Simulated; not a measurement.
# Ba2Sb2Li2, r2SCAN: a self-consistent calculation at fixed positions

Program: an electronic-structure code (development build), plane waves with its own PAW datasets. The cell is strained, with displaced atoms. It was generated, and needn't be a real material.

## Input

Lengths are in Å, energies in eV and positions fractional. Keys for the starting density, mixing and convergence are left out.

```yaml
crystal:
  lattice:
    - [4.91362, -0.077216, 0.0045]
    - [-2.523681, 4.34727, -0.150166]
    - [0.008281, -0.314315, 9.099866]
  atoms:
    - { symbol: Ba, position: [0.996223, 0.999822, 0.004979] }
    - { symbol: Ba, position: [0.015547, 0.012329, 0.503133] }
    - { symbol: Sb, position: [0.65412, 0.321212, 0.247392] }
    - { symbol: Sb, position: [0.332381, 0.668172, 0.752719] }
    - { symbol: Li, position: [0.328966, 0.671508, 0.251678] }
    - { symbol: Li, position: [0.674708, 0.345, 0.746582] }
kpoints:
  mp_grid: { grid: [4, 4, 2], shift: [0.5, 0.0, 0.5] }
magnetization:
  spin_polarized: false
scf:
  occupations: { method: fermi_dirac }
  lower_state_search: "off"
hamiltonian:
  pseudopotentials: { kind: paw }
  xc: r2scan
basis:
  ecutwfc: 500
```

## Result

- Free energy: -25344.2311 eV per cell, -4224.0385 eV per atom (its zero depends on the PAW datasets)
- Energy extrapolated to zero smearing: -25344.2310 eV per cell
- Valence electrons: 56
- k-points at the start of the run: 16
- Spin: not polarised

Electrons near each atom are the smooth valence density's integral over a sphere (radii in Å: Ba 1.40, Sb 1.40, Li 1.40). The spheres may overlap, only waves up to 11 Å⁻¹ are summed, and the values aren't ionic charges.

| Atom | Electrons |
|---|---|
| Ba 1 | 7.34 |
| Ba 2 | 7.34 |
| Sb 3 | 13.21 |
| Sb 4 | 13.21 |
| Li 5 | 2.60 |
| Li 6 | 2.61 |

Long-wave Fourier components of the smooth valence density, as the integral over the cell of the density times exp(-iG·r), in electrons:

| h k l | d, Å | Re | Im |
|---|---|---|---|
| 0 0 1 | 9.084 | 0.39 | -0.10 |
| 0 0 2 | 4.542 | -16.4 | -0.63 |
| 1 -1 0 | 4.323 | -2.71 | -0.18 |
| 0 1 0 | 4.299 | -1.76 | -0.67 |
| 1 0 0 | 4.209 | -3.17 | -0.89 |
| 0 1 -1 | 3.994 | 15.9 | 1.32 |
| 1 -1 1 | 3.958 | -15.5 | 0.16 |
| 1 0 -1 | 3.869 | -14.8 | -0.20 |
| 1 -1 -1 | 3.852 | 14.9 | 0.31 |
| 0 1 1 | 3.787 | -15.5 | -0.48 |
| 1 0 1 | 3.771 | 14.2 | 1.31 |
| 0 1 -2 | 3.235 | 19.2 | 0.29 |
| 1 -1 2 | 3.187 | 18.4 | -0.20 |
| 1 0 -2 | 3.140 | 18.3 | 0.48 |

This state isn't known to be the ground state.
